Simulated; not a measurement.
# Ni2Lu4O8, r2SCAN: a self-consistent calculation at fixed positions

Program: an electronic-structure code (development build), plane waves with its own PAW datasets. The cell is a known structure type with other elements put in, at an estimated volume. It was generated, and needn't be a real material.

## Input

Lengths are in Å, energies in eV and positions fractional. Keys for the starting density, mixing and convergence are left out.

```yaml
crystal:
  lattice:
    - [-5.142251, 0.0, 0.0]
    - [0.0, -5.350937, 0.0]
    - [2.571126, 0.0, 5.78877]
  atoms:
    - { symbol: Ni, position: [0.0, 0.0, 0.0] }
    - { symbol: Ni, position: [0.5, 0.5, 0.0] }
    - { symbol: Lu, position: [0.363, 0.0173, 0.726] }
    - { symbol: Lu, position: [0.863, 0.4827, 0.726] }
    - { symbol: Lu, position: [0.637, 0.9827, 0.274] }
    - { symbol: Lu, position: [0.137, 0.5173, 0.274] }
    - { symbol: O, position: [0.7323, 0.75, 0.9646] }
    - { symbol: O, position: [0.7677, 0.25, 0.0354] }
    - { symbol: O, position: [0.2677, 0.25, 0.0354] }
    - { symbol: O, position: [0.2323, 0.75, 0.9646] }
    - { symbol: O, position: [0.1806, 0.9348, 0.3612] }
    - { symbol: O, position: [0.6806, 0.5652, 0.3612] }
    - { symbol: O, position: [0.8194, 0.0652, 0.6388] }
    - { symbol: O, position: [0.3194, 0.4348, 0.6388] }
kpoints:
  mp_grid: { grid: [4, 4, 3], shift: [0.0, 0.0, 0.0] }
magnetization:
  spin_polarized: false
scf:
  occupations: { method: fermi_dirac }
  lower_state_search: "off"
hamiltonian:
  pseudopotentials: { kind: paw }
  xc: r2scan
basis:
  ecutwfc: 500
```

## Result

- Free energy: -75231.9028 eV per cell, -5373.7073 eV per atom (its zero depends on the PAW datasets)
- Energy extrapolated to zero smearing: -75231.8327 eV per cell
- Valence electrons: 184
- k-points at the start of the run: 21
- Spin: not polarised

Electrons near each atom are the smooth valence density's integral over a sphere (radii in Å: Ni 1.38, Lu 1.40, O 0.95). The spheres may overlap, only waves up to 11 Å⁻¹ are summed, and the values aren't ionic charges.

| Atom | Electrons |
|---|---|
| Ni 1 | 18.91 |
| Ni 2 | 18.91 |
| Lu 3 | 22.93 |
| Lu 4 | 22.93 |
| Lu 5 | 22.93 |
| Lu 6 | 22.93 |
| O 7 | 5.83 |
| O 8 | 5.83 |
| O 9 | 5.83 |
| O 10 | 5.83 |
| O 11 | 5.72 |
| O 12 | 5.72 |
| O 13 | 5.72 |
| O 14 | 5.72 |

Long-wave Fourier components of the smooth valence density, as its integral over the cell times exp(-iG·r), in electrons:

| h k l | d, Å | Re | Im |
|---|---|---|---|
| 0 0 1 | 5.789 | 27.1 | 0.00 |
| 0 1 1 | 3.929 | 10.2 | 0.00 |
| 0 1 -1 | 3.929 | -10.2 | 0.00 |
| 1 1 0 | 3.531 | -11.7 | 0.00 |
| 1 -1 0 | 3.531 | -11.7 | 0.00 |
| 1 1 -1 | 3.531 | -11.7 | 0.00 |
| 1 -1 -1 | 3.531 | -11.7 | 0.00 |
| 0 0 2 | 2.894 | -24.6 | 0.00 |
| 0 2 0 | 2.675 | 83.0 | 0.00 |
| 1 1 1 | 2.674 | 64.7 | 0.00 |
| 1 1 -2 | 2.674 | 64.7 | 0.00 |
| 1 -1 1 | 2.674 | 64.7 | 0.00 |
| 1 -1 -2 | 2.674 | 64.7 | 0.00 |
| 2 0 -1 | 2.571 | 87.7 | 0.00 |

This state isn't known to be the ground state.
